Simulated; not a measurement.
# CoCeGe3, r2SCAN: a self-consistent calculation at fixed positions

Program: an electronic-structure code (development build), plane waves with its own PAW datasets. The cell is strained, with displaced atoms. It was generated, and needn't be a real material.

## Input

Lengths are in Å, energies in eV and positions fractional. Keys for the starting density, mixing and convergence are left out.

```yaml
crystal:
  lattice:
    - [0.050851, 4.392257, 0.061477]
    - [4.353925, 0.050851, 0.041987]
    - [2.15461, 2.151598, -4.82108]
  atoms:
    - { symbol: Co, position: [0.970425, 0.029709, 0.961302] }
    - { symbol: Ce, position: [0.305293, 0.332405, 0.403706] }
    - { symbol: Ge, position: [0.720982, 0.64265, 0.505218] }
    - { symbol: Ge, position: [0.615642, 0.05858, 0.832499] }
    - { symbol: Ge, position: [0.032089, 0.563337, 0.821295] }
kpoints:
  mp_grid: { grid: [5, 5, 4], shift: [0.5, 0.5, 0.5] }
magnetization:
  spin_polarized: false
scf:
  occupations: { method: fermi_dirac, width: 0.0571 }
  lower_state_search: standard
hamiltonian:
  pseudopotentials: { kind: paw }
  xc: r2scan
basis:
  ecutwfc: 500
```

## Result

- Free energy: -24629.7274 eV per cell, -4925.9455 eV per atom (its zero depends on the PAW datasets)
- Energy extrapolated to zero smearing: -24629.7084 eV per cell
- Valence electrons: 71
- k-points at the start of the run: 50
- Spin: not polarised

Electrons near each atom are the smooth valence density's integral over a sphere (radii in Å: Co 1.39, Ce 1.40, Ge 1.40). The spheres may overlap, only waves up to 11 Å⁻¹ are summed, and the values aren't ionic charges.

| Atom | Electrons |
|---|---|
| Co 1 | 17.52 |
| Ce 2 | 9.47 |
| Ge 3 | 13.23 |
| Ge 4 | 13.65 |
| Ge 5 | 13.34 |

Long-wave Fourier components of the smooth valence density, as the integral over the cell of the density times exp(-iG·r), in electrons:

| h k l | d, Å | Re | Im |
|---|---|---|---|
| 0 0 1 | 4.871 | 7.11 | 20.6 |
| 1 0 0 | 4.045 | 12.4 | 12.5 |
| 0 1 0 | 4.002 | 3.91 | 0.50 |
| 1 0 1 | 3.961 | 9.26 | 6.73 |
| 0 1 1 | 3.946 | 20.7 | -1.80 |
| 1 1 1 | 3.127 | 5.45 | 4.57 |
| 1 -1 0 | 3.056 | 6.31 | 2.45 |
| 1 1 0 | 2.672 | -7.95 | 8.99 |
| 1 0 -1 | 2.646 | 20.5 | -7.32 |
| 0 1 -1 | 2.627 | 20.5 | -10.2 |
| 1 -1 -1 | 2.596 | -6.18 | 22.6 |
| 1 1 2 | 2.592 | -3.16 | -18.1 |
| 1 -1 1 | 2.582 | -9.63 | -5.25 |
| 0 1 2 | 2.579 | 8.97 | 8.37 |

This state isn't known to be the ground state. Spin polarisation was switched off, and a magnetic state may lie much lower.
